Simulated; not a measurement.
# PbOYb3, r2SCAN with spin-orbit coupling: a self-consistent calculation at fixed positions

Program: an electronic-structure code (development build), plane waves with its own PAW datasets. The cell is strained, with displaced atoms. It was generated, and needn't be a real material.

## Input

Lengths are in Å, energies in eV and positions fractional. Keys for the starting density, mixing and convergence are left out.

```yaml
crystal:
  lattice:
    - [4.809951, 0.041509, 0.024038]
    - [0.041509, 4.855939, -0.020973]
    - [0.024038, -0.020973, 4.815146]
  atoms:
    - { symbol: Pb, position: [0.008078, 0.992875, 0.060875] }
    - { symbol: O, position: [0.492528, 0.45636, 0.519715] }
    - { symbol: Yb, position: [0.984396, 0.509834, 0.485437], spin: 1, spin_axis: [0.00499, -0.00436, 0.99998] }
    - { symbol: Yb, position: [0.511293, 0.021954, 0.512552], spin: 1, spin_axis: [0.00499, -0.00436, 0.99998] }
    - { symbol: Yb, position: [0.449972, 0.50797, 0.021188], spin: 1, spin_axis: [0.00499, -0.00436, 0.99998] }
kpoints:
  mp_grid: { grid: [4, 4, 4], shift: [0.5, 0.5, 0.0] }
magnetization:
  noncollinear: true
  spin_orbit: true
scf:
  occupations: { method: fermi_dirac }
hamiltonian:
  pseudopotentials: { kind: paw_fr }
  xc: r2scan
basis:
  ecutwfc: 500
```

## Result

- Free energy: -53807.2477 eV per cell, -10761.4495 eV per atom (its zero depends on the PAW datasets)
- Energy extrapolated to zero smearing: -53807.1578 eV per cell
- Valence electrons: 92
- k-points at the start of the run: 64
- Spin: spinor wavefunctions, with every site's spin moment under 0.01 μB

Electrons near each atom are the smooth valence density's integral over a sphere (radii in Å: Pb 1.40, O 0.95, Yb 1.40). The spheres may overlap, only waves up to 11 Å⁻¹ are summed, and the values aren't ionic charges.

| Atom | Electrons |
|---|---|
| Pb 1 | 12.27 |
| O 2 | 5.73 |
| Yb 3 | 22.13 |
| Yb 4 | 22.20 |
| Yb 5 | 22.11 |

Long-wave Fourier components of the smooth valence density, as its integral over the cell times exp(-iG·r), in electrons:

| h k l | d, Å | Re | Im |
|---|---|---|---|
| 0 1 0 | 4.855 | -14.6 | -1.51 |
| 0 0 1 | 4.815 | -15.5 | -6.37 |
| 1 0 0 | 4.809 | -13.7 | -3.65 |
| 1 1 0 | 3.447 | -4.70 | 9.18 |
| 0 1 -1 | 3.434 | -5.53 | 2.33 |
| 1 0 1 | 3.420 | -4.64 | -13.1 |
| 0 1 1 | 3.404 | -4.09 | 5.46 |
| 1 -1 0 | 3.388 | -5.33 | 0.37 |
| 1 0 -1 | 3.386 | -3.05 | -4.00 |
| 1 1 1 | 2.804 | 48.6 | -3.88 |
| 1 1 -1 | 2.801 | 48.5 | 3.85 |
| 1 -1 1 | 2.788 | 48.4 | 5.68 |
| 1 -1 -1 | 2.753 | 46.9 | 13.1 |
| 0 2 0 | 2.428 | 51.1 | -4.52 |

This state isn't known to be the ground state.
